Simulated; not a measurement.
# PbSe, RPBE: a self-consistent calculation at fixed positions

Program: an electronic-structure code (development build), plane waves with its own PAW datasets. The cell matches entry 9011359 of the Crystallography Open Database, at 1.024 times its volume per atom.

## Input

Lengths are in Å, energies in eV and positions fractional. Keys for the starting density, mixing and convergence are left out.

```yaml
crystal:
  lattice:
    - [0.0, 3.076757, 3.076757]
    - [3.076757, 0.0, 3.076757]
    - [3.076757, 3.076757, 0.0]
  atoms:
    - { symbol: Pb, position: [0.0, 0.0, 0.0] }
    - { symbol: Se, position: [0.5, 0.5, 0.5] }
kpoints:
  mp_grid: { grid: [5, 5, 5], shift: [0.0, 0.0, 0.0] }
magnetization:
  spin_polarized: false
scf:
  occupations: { method: cold, width: 0.1814 }
  lower_state_search: "off"
hamiltonian:
  pseudopotentials: { kind: paw }
  xc: rpbe
basis:
  ecutwfc: 420
```

## Result

- Free energy: -17397.9086 eV per cell, -8698.9543 eV per atom (its zero depends on the PAW datasets)
- Energy extrapolated to zero smearing: -17397.9086 eV per cell
- Valence electrons: 30
- k-points at the start of the run: 10
- Spin: not polarised

Electrons near each atom are the smooth valence density's integral over a sphere (radii in Å: Pb 1.40, Se 1.40). The spheres may overlap, only waves up to 11 Å⁻¹ are summed, and the values aren't ionic charges.

| Atom | Electrons |
|---|---|
| Pb 1 | 11.87 |
| Se 2 | 15.02 |

Long-wave Fourier components of the smooth valence density, as its integral over the cell times exp(-iG·r), in electrons:

| h k l | d, Å | Re | Im |
|---|---|---|---|
| 0 0 1 | 3.553 | -3.38 | 0.00 |
| 0 1 0 | 3.553 | -3.38 | 0.00 |
| 1 0 0 | 3.553 | -3.38 | 0.00 |
| 1 1 1 | 3.553 | -3.38 | 0.00 |
| 0 1 1 | 3.077 | 18.7 | 0.00 |
| 1 0 1 | 3.077 | 18.7 | 0.00 |
| 1 1 0 | 3.077 | 18.7 | 0.00 |
| 1 2 1 | 2.176 | 13.3 | 0.00 |
| 2 1 1 | 2.176 | 13.3 | 0.00 |
| 0 1 -1 | 2.176 | 13.3 | 0.00 |
| 1 0 -1 | 2.176 | 13.3 | 0.00 |
| 1 1 2 | 2.176 | 13.3 | 0.00 |
| 1 -1 0 | 2.176 | 13.3 | 0.00 |
| 0 1 2 | 1.855 | -3.41 | 0.00 |

This state isn't known to be the ground state.
